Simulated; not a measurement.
# Be8Li8P8, PBEsol: a self-consistent calculation at fixed positions

Program: an electronic-structure code (development build), plane waves with its own PAW datasets. The cell is a crystal's, with a point defect. It was generated, and needn't be a real material.

## Input

Lengths are in Å, energies in eV and positions fractional. Keys for the starting density, mixing and convergence are left out.

```yaml
crystal:
  lattice:
    - [7.319137, 3.62854, -0.01336]
    - [-0.031147, 7.319373, -0.021665]
    - [-0.002107, -0.018065, 6.044368]
  atoms:
    - { symbol: Be, position: [0.998217, 0.021331, 0.04622] }
    - { symbol: Be, position: [0.975682, 0.498702, 0.016648] }
    - { symbol: Li, position: [0.517622, 0.265353, 0.9428] }
    - { symbol: Be, position: [0.517554, 0.758579, 0.980399] }
    - { symbol: Be, position: [0.220484, 0.147098, 0.008977] }
    - { symbol: Be, position: [0.259767, 0.616771, 0.048285] }
    - { symbol: Be, position: [0.756494, 0.362201, 0.972693] }
    - { symbol: Be, position: [0.750339, 0.859004, 0.970438] }
    - { symbol: Li, position: [0.266717, 0.363893, 0.671577] }
    - { symbol: Li, position: [0.235154, 0.899961, 0.673451] }
    - { symbol: Li, position: [0.743116, 0.122236, 0.665794] }
    - { symbol: Li, position: [0.76648, 0.597597, 0.683539] }
    - { symbol: Li, position: [0.011309, 0.238371, 0.363148] }
    - { symbol: Be, position: [0.010095, 0.757625, 0.359881] }
    - { symbol: Li, position: [0.490421, 0.010445, 0.32405] }
    - { symbol: Li, position: [0.537243, 0.491976, 0.342589] }
    - { symbol: P, position: [0.22491, 0.38518, 0.196748] }
    - { symbol: P, position: [0.198956, 0.922193, 0.231722] }
    - { symbol: P, position: [0.744311, 0.133592, 0.201895] }
    - { symbol: P, position: [0.761468, 0.622402, 0.234177] }
    - { symbol: P, position: [0.000348, 0.240274, 0.754337] }
    - { symbol: P, position: [0.023362, 0.746349, 0.769529] }
    - { symbol: P, position: [0.492224, 0.980843, 0.781999] }
    - { symbol: P, position: [0.511962, 0.48844, 0.744761] }
kpoints:
  mp_grid: { grid: [3, 3, 3], shift: [0.0, 0.0, 0.5] }
magnetization:
  spin_polarized: false
scf:
  occupations: { method: fermi_dirac }
  lower_state_search: "off"
hamiltonian:
  pseudopotentials: { kind: paw }
  xc: pbesol
basis:
  ecutwfc: 420
```

## Result

- Free energy: -8275.3515 eV per cell, -344.8063 eV per atom (its zero depends on the PAW datasets)
- Energy extrapolated to zero smearing: -8275.3439 eV per cell
- Valence electrons: 80
- k-points at the start of the run: 14
- Spin: not polarised

Electrons near each atom are the smooth valence density's integral over a sphere (radii in Å: Be 1.31, Li 1.40, P 1.39). The spheres may overlap, only waves up to 11 Å⁻¹ are summed, and the values aren't ionic charges.

| Atom | Electrons |
|---|---|
| Be 1 | 2.56 |
| Be 2 | 2.26 |
| Li 3 | 3.75 |
| Be 4 | 2.09 |
| Be 5 | 2.24 |
| Be 6 | 1.96 |
| Be 7 | 2.15 |
| Be 8 | 2.01 |
| Li 9 | 2.71 |
| Li 10 | 2.89 |
| Li 11 | 2.78 |
| Li 12 | 2.90 |
| Li 13 | 3.06 |
| Be 14 | 1.34 |
| Li 15 | 2.62 |
| Li 16 | 2.79 |
| P 17 | 4.78 |
| P 18 | 4.84 |
| P 19 | 4.67 |
| P 20 | 4.64 |
| P 21 | 4.70 |
| P 22 | 4.50 |
| P 23 | 4.74 |
| P 24 | 4.63 |

Long-wave Fourier components of the smooth valence density, as the integral over the cell of the density times exp(-iG·r), in electrons:

| h k l | d, Å | Re | Im |
|---|---|---|---|
| 1 0 0 | 7.335 | 0.43 | 0.72 |
| 0 1 0 | 6.572 | 0.45 | -4.53 |
| 1 1 0 | 6.527 | 0.96 | -1.98 |
| 0 0 1 | 6.044 | 7.30 | 2.66 |
| 1 0 -1 | 4.666 | -0.48 | 2.11 |
| 1 0 1 | 4.663 | -0.79 | -1.31 |
| 0 1 -1 | 4.460 | 0.91 | -0.07 |
| 1 1 -1 | 4.447 | 0.28 | 2.04 |
| 0 1 1 | 4.438 | -0.39 | -1.33 |
| 1 1 1 | 4.422 | -2.32 | 3.24 |
| 1 -1 0 | 4.082 | 1.06 | -2.48 |
| 2 1 0 | 4.050 | 0.54 | -2.28 |
| 2 0 0 | 3.667 | 0.42 | -4.52 |
| 1 2 0 | 3.659 | 2.63 | -2.50 |

This state isn't known to be the ground state.
